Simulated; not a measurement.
# F12Sn2Cu2, PBE: a self-consistent calculation at fixed positions

Program: an electronic-structure code (development build), plane waves with its own PAW datasets. The cell is a slab in vacuum. It was generated, and needn't be a real material.

## Input

Lengths are in Å, energies in eV and positions fractional. Keys for the starting density, mixing and convergence are left out.

```yaml
crystal:
  lattice:
    - [4.97145, 0.0, 0.0]
    - [2.33543, 4.821399, 0.0]
    - [0.0, 0.0, 23.89434142]
  atoms:
    - { symbol: F, position: [0.130997, 0.590309, 0.41691607] }
    - { symbol: F, position: [0.678184, 0.363811, 0.60276225] }
    - { symbol: F, position: [0.593785, 0.219018, 0.32892775] }
    - { symbol: F, position: [0.137628, 0.981693, 0.51382095] }
    - { symbol: F, position: [0.741017, 0.498256, 0.48283735] }
    - { symbol: F, position: [0.28734, 0.270143, 0.67107225] }
    - { symbol: F, position: [0.560078, 0.067814, 0.44415925] }
    - { symbol: F, position: [0.103236, 0.834801, 0.63255328] }
    - { symbol: Sn, position: [0.134612, 0.306297, 0.46083558] }
    - { symbol: Sn, position: [0.700338, 0.049035, 0.65021656] }
    - { symbol: Cu, position: [0.855847, 0.926525, 0.37246732] }
    - { symbol: Cu, position: [0.41396, 0.668321, 0.55622516] }
    - { symbol: F, position: [0.038075, 0.132625, 0.39718232] }
    - { symbol: F, position: [0.595403, 0.891266, 0.58376068] }
    - { symbol: F, position: [0.653549, 0.696605, 0.34543422] }
    - { symbol: F, position: [0.23482, 0.446213, 0.533687] }
kpoints:
  mp_grid: { grid: [4, 4, 1], shift: [0.5, 0.0, 0.0] }
magnetization:
  spin_polarized: false
scf:
  occupations: { method: fermi_dirac }
hamiltonian:
  pseudopotentials: { kind: paw }
  xc: pbe
basis:
  ecutwfc: 420
```

## Result

- Free energy: -34993.4779 eV per cell, -2187.0924 eV per atom (its zero depends on the PAW datasets)
- Energy extrapolated to zero smearing: -34993.3520 eV per cell
- Valence electrons: 150
- k-points at the start of the run: 8
- Spin: not polarised

Electrons near each atom are the smooth valence density's integral over a sphere (radii in Å: F 0.96, Sn 1.40, Cu 1.40). The spheres may overlap, only waves up to 11 Å⁻¹ are summed, and the values aren't ionic charges.

| Atom | Electrons |
|---|---|
| F 1 | 6.79 |
| F 2 | 6.73 |
| F 3 | 6.54 |
| F 4 | 6.70 |
| F 5 | 6.77 |
| F 6 | 6.67 |
| F 7 | 6.72 |
| F 8 | 6.72 |
| Sn 9 | 13.15 |
| Sn 10 | 12.75 |
| Cu 11 | 18.90 |
| Cu 12 | 18.99 |
| F 13 | 6.78 |
| F 14 | 6.75 |
| F 15 | 6.51 |
| F 16 | 6.75 |

Long-wave Fourier components of the smooth valence density, as its integral over the cell times exp(-iG·r), in electrons:

| h k l | d, Å | Re | Im |
|---|---|---|---|
| 0 0 1 | 23.894 | -118 | -1.01 |
| 0 0 2 | 11.947 | 46.1 | 1.56 |
| 0 0 3 | 7.965 | 15.8 | -0.51 |
| 0 0 4 | 5.974 | -34.3 | -2.97 |
| 0 1 0 | 4.821 | 14.1 | 1.34 |
| 0 0 5 | 4.779 | 15.4 | 7.72 |
| 0 1 1 | 4.726 | -4.77 | -7.29 |
| 0 1 -1 | 4.726 | -6.18 | 0.80 |
| 1 0 0 | 4.474 | -4.78 | 5.87 |
| 0 1 2 | 4.471 | -9.00 | 13.4 |
| 0 1 -2 | 4.471 | -18.4 | -3.17 |
| 1 0 1 | 4.398 | 15.5 | -12.0 |
| 1 0 -1 | 4.398 | -10.3 | 15.2 |
| 1 1 0 | 4.362 | 6.19 | 17.7 |

This state isn't known to be the ground state.
